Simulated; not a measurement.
# O2LiCr, r2SCAN +U: a self-consistent calculation at fixed positions

Program: an electronic-structure code (development build), plane waves with its own PAW datasets. The cell is strained, with displaced atoms. It was generated, and needn't be a real material.

## Input

Lengths are in Å, energies in eV and positions fractional. Keys for the starting density, mixing and convergence are left out.

```yaml
crystal:
  lattice:
    - [2.876503, -0.019935, 0.006289]
    - [-1.455516, 2.486456, -0.028187]
    - [0.021938, -1.698937, 4.793655]
  atoms:
    - { symbol: O, position: [0.311608, 0.429396, 0.710353] }
    - { symbol: O, position: [0.765871, 0.515688, 0.279527] }
    - { symbol: Li, position: [0.022777, 0.992125, 0.992995] }
    - { symbol: Cr, position: [0.488939, 0.01493, 0.539103] }
kpoints:
  mp_grid: { grid: [7, 8, 4], shift: [0.5, 0.5, 0.5] }
magnetization:
  spin_polarized: true
scf:
  occupations: { method: cold, width: 0.0267 }
hamiltonian:
  pseudopotentials: { kind: paw }
  xc: r2scan
  hubbard:
    projectors: all-electron-ortho-atomic
    sites: [{ species: Cr, l: d, u_eff: 4.57 }]
basis:
  ecutwfc: 500
```

## Result

- Free energy: -4724.3861 eV per cell, -1181.0965 eV per atom (its zero depends on the PAW datasets)
- Energy extrapolated to zero smearing: -4724.3861 eV per cell
- Valence electrons: 29
- k-points at the start of the run: 112
- Spin: collinear
- Total spin moment of the cell: about 3.0 μB

Electrons near each atom are the smooth valence density's integral over a sphere (radii in Å: O 0.95, Li 1.40, Cr 1.40). The spheres may overlap, only waves up to 11 Å⁻¹ are summed, and the values aren't ionic charges. The spin moments are the program's own, from other spheres that don't overlap.

| Atom | Electrons | Spin moment, μB |
|---|---|---|
| O 1 | 6.12 | 0.04 |
| O 2 | 5.77 | -0.01 |
| Li 3 | 3.35 | 0.00 |
| Cr 4 | 15.17 | 1.98 |

Eigenvalues of the Hubbard occupation matrices (spin up; spin down):

- Cr 4 3d: 0.30 0.34 0.98 0.98 0.99; 0.07 0.12 0.12 0.19 0.28

Long-wave Fourier components of the smooth valence density, as the integral over the cell of the density times exp(-iG·r), in electrons:

| h k l | d, Å | Re | Im |
|---|---|---|---|
| 0 0 1 | 4.776 | -11.2 | 2.72 |
| 1 -1 0 | 2.459 | -3.37 | -2.84 |
| 0 1 -1 | 2.448 | -6.71 | -1.24 |
| 1 0 0 | 2.434 | -7.43 | -0.55 |
| 0 0 2 | 2.388 | 1.70 | -4.04 |
| 1 -1 1 | 2.373 | 2.60 | 1.93 |
| 1 0 -1 | 2.342 | 2.25 | 4.03 |
| 0 1 0 | 2.326 | 2.29 | -1.88 |
| 0 1 -2 | 2.056 | 14.1 | 3.30 |
| 1 -1 -1 | 2.038 | 12.3 | 0.05 |
| 1 0 1 | 2.029 | 14.3 | -2.67 |
| 1 -1 2 | 1.898 | -4.47 | 1.79 |
| 1 0 -2 | 1.878 | -0.88 | -4.51 |
| 0 1 1 | 1.855 | -1.79 | 2.63 |

This state isn't known to be the ground state.
